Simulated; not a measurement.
# K3Ge3, PBE: a self-consistent calculation at fixed positions

Program: an electronic-structure code (development build), plane waves with its own PAW datasets. The cell is a known structure type with other elements put in, then strained and with its atoms displaced. It was generated, and needn't be a real material.

## Input

Lengths are in Å, energies in eV and positions fractional. Keys for the starting density, mixing and convergence are left out.

```yaml
crystal:
  lattice:
    - [2.097842, 3.648837, -0.022246]
    - [-4.279833, 0.048573, 0.025309]
    - [-0.069548, -0.030433, 11.700695]
  atoms:
    - { symbol: K, position: [0.957103, 0.984496, 0.441013] }
    - { symbol: K, position: [0.937549, 0.959734, 0.773311] }
    - { symbol: K, position: [0.020989, 0.989294, 0.116758] }
    - { symbol: Ge, position: [0.681546, 0.370618, 0.5866] }
    - { symbol: Ge, position: [0.616815, 0.341705, 0.944849] }
    - { symbol: Ge, position: [0.686005, 0.334972, 0.267717] }
kpoints:
  mp_grid: { grid: [5, 5, 2], shift: [0.5, 0.0, 0.5] }
magnetization:
  spin_polarized: false
scf:
  occupations: { method: fermi_dirac }
  lower_state_search: "off"
hamiltonian:
  pseudopotentials: { kind: paw }
  xc: pbe
basis:
  ecutwfc: 420
```

## Result

- Free energy: -17493.7130 eV per cell, -2915.6188 eV per atom (its zero depends on the PAW datasets)
- Energy extrapolated to zero smearing: -17493.6172 eV per cell
- Valence electrons: 69
- k-points at the start of the run: 25
- Spin: not polarised

Electrons near each atom are the smooth valence density's integral over a sphere (radii in Å: K 1.40, Ge 1.40). The spheres may overlap, only waves up to 11 Å⁻¹ are summed, and the values aren't ionic charges.

| Atom | Electrons |
|---|---|
| K 1 | 7.98 |
| K 2 | 7.92 |
| K 3 | 7.97 |
| Ge 4 | 12.59 |
| Ge 5 | 12.57 |
| Ge 6 | 12.59 |

Long-wave Fourier components of the smooth valence density, as its integral over the cell times exp(-iG·r), in electrons:

| h k l | d, Å | Re | Im |
|---|---|---|---|
| 0 0 1 | 11.700 | -0.73 | -2.22 |
| 0 0 2 | 5.850 | 2.38 | -0.56 |
| 0 0 3 | 3.900 | 0.89 | 14.7 |
| 0 1 0 | 3.734 | -1.16 | -23.6 |
| 1 0 0 | 3.672 | 0.35 | 29.7 |
| 1 -1 0 | 3.661 | 5.35 | -28.3 |
| 0 1 1 | 3.566 | -1.87 | -1.55 |
| 0 1 -1 | 3.550 | 4.15 | -0.01 |
| 1 0 -1 | 3.509 | -3.43 | -2.90 |
| 1 -1 -1 | 3.507 | 3.25 | -5.50 |
| 1 0 1 | 3.498 | -3.09 | -5.63 |
| 1 -1 1 | 3.481 | 1.20 | 1.29 |
| 0 1 2 | 3.159 | -2.43 | -0.99 |
| 0 1 -2 | 3.137 | -3.32 | -3.50 |

This state isn't known to be the ground state.
